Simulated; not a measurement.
# Ni2NdSi2, r2SCAN: a self-consistent calculation at fixed positions

Program: an electronic-structure code (development build), plane waves with its own PAW datasets. The cell is a slab in vacuum. It was generated, and needn't be a real material.

## Input

Lengths are in Å, energies in eV and positions fractional. Keys for the starting density, mixing and convergence are left out.

```yaml
crystal:
  lattice:
    - [3.888127, 0.0, 0.0]
    - [-0.053856, -4.15325, 0.0]
    - [0.0, 0.0, 20.55544329]
  atoms:
    - { symbol: Ni, position: [0.142441, 0.358691, 0.57991038] }
    - { symbol: Ni, position: [0.675679, 0.869866, 0.58648423] }
    - { symbol: Nd, position: [0.128305, 0.931002, 0.44945963] }
    - { symbol: Si, position: [0.645748, 0.25734, 0.5235216] }
    - { symbol: Si, position: [0.712867, 0.314451, 0.41351577] }
kpoints:
  mp_grid: { grid: [5, 4, 1], shift: [0.0, 0.5, 0.0] }
magnetization:
  spin_polarized: false
scf:
  occupations: { method: fermi_dirac }
  lower_state_search: standard
hamiltonian:
  pseudopotentials: { kind: paw }
  xc: r2scan
efield:
  axis: 3
  dipole_correction: true
basis:
  ecutwfc: 500
```

## Result

- Free energy: -20308.4195 eV per cell, -4061.6839 eV per atom (its zero depends on the PAW datasets)
- Energy extrapolated to zero smearing: -20308.2132 eV per cell
- Valence electrons: 58
- k-points at the start of the run: 10
- Spin: not polarised

Electrons near each atom are the smooth valence density's integral over a sphere (radii in Å: Ni 1.38, Nd 1.40, Si 1.40). The spheres may overlap, only waves up to 11 Å⁻¹ are summed, and the values aren't ionic charges.

| Atom | Electrons |
|---|---|
| Ni 1 | 17.45 |
| Ni 2 | 17.43 |
| Nd 3 | 11.71 |
| Si 4 | 3.94 |
| Si 5 | 3.57 |

Long-wave Fourier components of the smooth valence density, as its integral over the cell times exp(-iG·r), in electrons:

| h k l | d, Å | Re | Im |
|---|---|---|---|
| 0 0 1 | 20.555 | -51.2 | 12.1 |
| 0 0 2 | 10.278 | 33.1 | -20.4 |
| 0 0 3 | 6.852 | -9.68 | 22.4 |
| 0 0 4 | 5.139 | -12.2 | -17.4 |
| 0 1 0 | 4.153 | 8.19 | -1.15 |
| 0 0 5 | 4.111 | 26.9 | 7.03 |
| 0 1 1 | 4.071 | -7.09 | -0.20 |
| 0 1 -1 | 4.071 | -7.88 | 2.40 |
| 1 0 0 | 3.888 | 7.00 | -1.03 |
| 0 1 2 | 3.851 | 4.38 | 1.80 |
| 0 1 -2 | 3.851 | 6.75 | -3.74 |
| 1 0 1 | 3.820 | -8.95 | 0.80 |
| 1 0 -1 | 3.820 | -4.14 | 2.21 |
| 1 0 2 | 3.636 | 9.46 | -1.30 |

This state isn't known to be the ground state.
